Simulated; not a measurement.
# Au3In3Ca3, r2SCAN: a self-consistent calculation at fixed positions

Program: an electronic-structure code (development build), plane waves with its own PAW datasets. The cell is a known structure type with other elements put in, at an estimated volume. It was generated, and needn't be a real material.

## Input

Lengths are in Å, energies in eV and positions fractional. Keys for the starting density, mixing and convergence are left out.

```yaml
crystal:
  lattice:
    - [3.811247, 6.601273, 0.0]
    - [-3.811247, 6.601273, 0.0]
    - [0.0, 0.0, 3.9426]
  atoms:
    - { symbol: Au, position: [0.0, 0.0, 0.5] }
    - { symbol: In, position: [0.245, 0.755, 0.0] }
    - { symbol: In, position: [0.755, 0.0, 0.0] }
    - { symbol: In, position: [0.0, 0.245, 0.0] }
    - { symbol: Ca, position: [0.585, 0.415, 0.5] }
    - { symbol: Ca, position: [0.415, 0.0, 0.5] }
    - { symbol: Ca, position: [0.0, 0.585, 0.5] }
    - { symbol: Au, position: [0.3333, 0.3334, 0.0] }
    - { symbol: Au, position: [0.6667, 0.6666, 0.0] }
kpoints:
  mp_grid: { grid: [3, 3, 5], shift: [0.0, 0.0, 0.0] }
magnetization:
  spin_polarized: false
scf:
  occupations: { method: fermi_dirac }
  lower_state_search: "off"
hamiltonian:
  pseudopotentials: { kind: paw }
  xc: r2scan
basis:
  ecutwfc: 500
```

## Result

- Free energy: -61797.5510 eV per cell, -6866.3946 eV per atom (its zero depends on the PAW datasets)
- Energy extrapolated to zero smearing: -61797.4844 eV per cell
- Valence electrons: 126
- k-points at the start of the run: 12
- Spin: not polarised

Electrons near each atom are the smooth valence density's integral over a sphere (radii in Å: Au 1.40, In 1.40, Ca 1.40). The spheres may overlap, only waves up to 11 Å⁻¹ are summed, and the values aren't ionic charges.

| Atom | Electrons |
|---|---|
| Au 1 | 18.13 |
| In 2 | 11.60 |
| In 3 | 11.60 |
| In 4 | 11.60 |
| Ca 5 | 8.49 |
| Ca 6 | 8.49 |
| Ca 7 | 8.49 |
| Au 8 | 17.96 |
| Au 9 | 17.96 |

Long-wave Fourier components of the smooth valence density, as the integral over the cell of the density times exp(-iG·r), in electrons:

| h k l | d, Å | Re | Im |
|---|---|---|---|
| 0 1 0 | 6.601 | 5.92 | 0.00 |
| 1 0 0 | 6.601 | 5.94 | 0.00 |
| 1 1 0 | 6.601 | 5.94 | 0.00 |
| 0 0 1 | 3.943 | 21.8 | 0.00 |
| 1 2 0 | 3.811 | 25.1 | 4.93 |
| 1 -1 0 | 3.811 | 25.1 | 4.93 |
| 2 1 0 | 3.811 | 25.1 | -4.93 |
| 0 1 1 | 3.385 | -12.7 | 0.00 |
| 0 1 -1 | 3.385 | -12.7 | 0.00 |
| 1 0 1 | 3.385 | -12.7 | 0.00 |
| 1 0 -1 | 3.385 | -12.7 | 0.00 |
| 1 1 1 | 3.385 | -12.7 | 0.00 |
| 1 1 -1 | 3.385 | -12.7 | 0.00 |
| 0 2 0 | 3.301 | 3.68 | 0.00 |

This state isn't known to be the ground state.
